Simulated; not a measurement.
# Ge2Br6Cs2, B3LYP: a self-consistent calculation at fixed positions

Program: an electronic-structure code (development build), plane waves with its own PAW datasets. The cell is a known structure type with other elements put in, at an estimated volume. It was generated, and needn't be a real material.

## Input

Lengths are in Å, energies in eV and positions fractional. Keys for the starting density, mixing and convergence are left out.

```yaml
crystal:
  lattice:
    - [8.269182, 0.0, 0.0]
    - [0.0, 7.185327, 0.0]
    - [-1.689189, 0.0, 5.761647]
  atoms:
    - { symbol: Ge, position: [0.1205, 0.25, 0.0738] }
    - { symbol: Ge, position: [0.8795, 0.75, 0.9262] }
    - { symbol: Br, position: [0.1256, 0.25, 0.6761] }
    - { symbol: Br, position: [0.8744, 0.75, 0.3239] }
    - { symbol: Br, position: [0.3233, 0.0062, 0.1878] }
    - { symbol: Br, position: [0.6767, 0.5062, 0.8122] }
    - { symbol: Br, position: [0.6767, 0.9938, 0.8122] }
    - { symbol: Br, position: [0.3233, 0.4938, 0.1878] }
    - { symbol: Cs, position: [0.7057, 0.25, 0.3257] }
    - { symbol: Cs, position: [0.2943, 0.75, 0.6743] }
kpoints:
  mp_grid: { grid: [1, 2, 2], shift: [0, 0, 0] }
magnetization:
  spin_polarized: false
scf:
  occupations: { method: fermi_dirac, width: 0.1485 }
hamiltonian:
  pseudopotentials: { kind: paw }
  xc: b3lyp
basis:
  ecutwfc: 420
```

## Result

The hybrid ran on the mesh above. Its free energy and density were then corrected to a 3×3×3 mesh, by adding the change that a BLYP run showed between the two meshes.

- Free energy: -36756.8485 eV per cell, -3675.6849 eV per atom (its zero depends on the PAW datasets)
- Valence electrons: 88
- k-points at the start of the run: 4
- Spin: not polarised

Electrons near each atom are the smooth valence density's integral over a sphere (radii in Å: Ge 1.40, Br 1.40, Cs 1.40). The spheres may overlap, only waves up to 11 Å⁻¹ are summed, and the values aren't ionic charges.

| Atom | Electrons |
|---|---|
| Ge 1 | 12.86 |
| Ge 2 | 12.86 |
| Br 3 | 6.14 |
| Br 4 | 6.14 |
| Br 5 | 6.16 |
| Br 6 | 6.16 |
| Br 7 | 6.16 |
| Br 8 | 6.16 |
| Cs 9 | 6.71 |
| Cs 10 | 6.71 |

Long-wave Fourier components of the smooth valence density, as its integral over the cell times exp(-iG·r), in electrons:

| h k l | d, Å | Re | Im |
|---|---|---|---|
| 1 0 0 | 7.935 | 12.5 | 0.00 |
| 0 0 1 | 5.762 | 19.5 | 0.00 |
| 1 0 -1 | 5.447 | 18.1 | 0.00 |
| 1 1 0 | 5.326 | -13.1 | 0.00 |
| 1 -1 0 | 5.326 | 13.1 | 0.00 |
| 0 1 1 | 4.495 | -11.8 | 0.00 |
| 0 1 -1 | 4.495 | 11.8 | 0.00 |
| 1 1 -1 | 4.341 | -16.9 | 0.00 |
| 1 -1 -1 | 4.341 | 16.9 | 0.00 |
| 1 0 1 | 4.141 | 2.28 | 0.00 |
| 2 0 0 | 3.968 | -16.9 | 0.00 |
| 2 0 -1 | 3.806 | -4.67 | 0.00 |
| 0 2 0 | 3.593 | -21.5 | 0.00 |
| 1 1 1 | 3.588 | -13.9 | 0.00 |

This state isn't known to be the ground state.
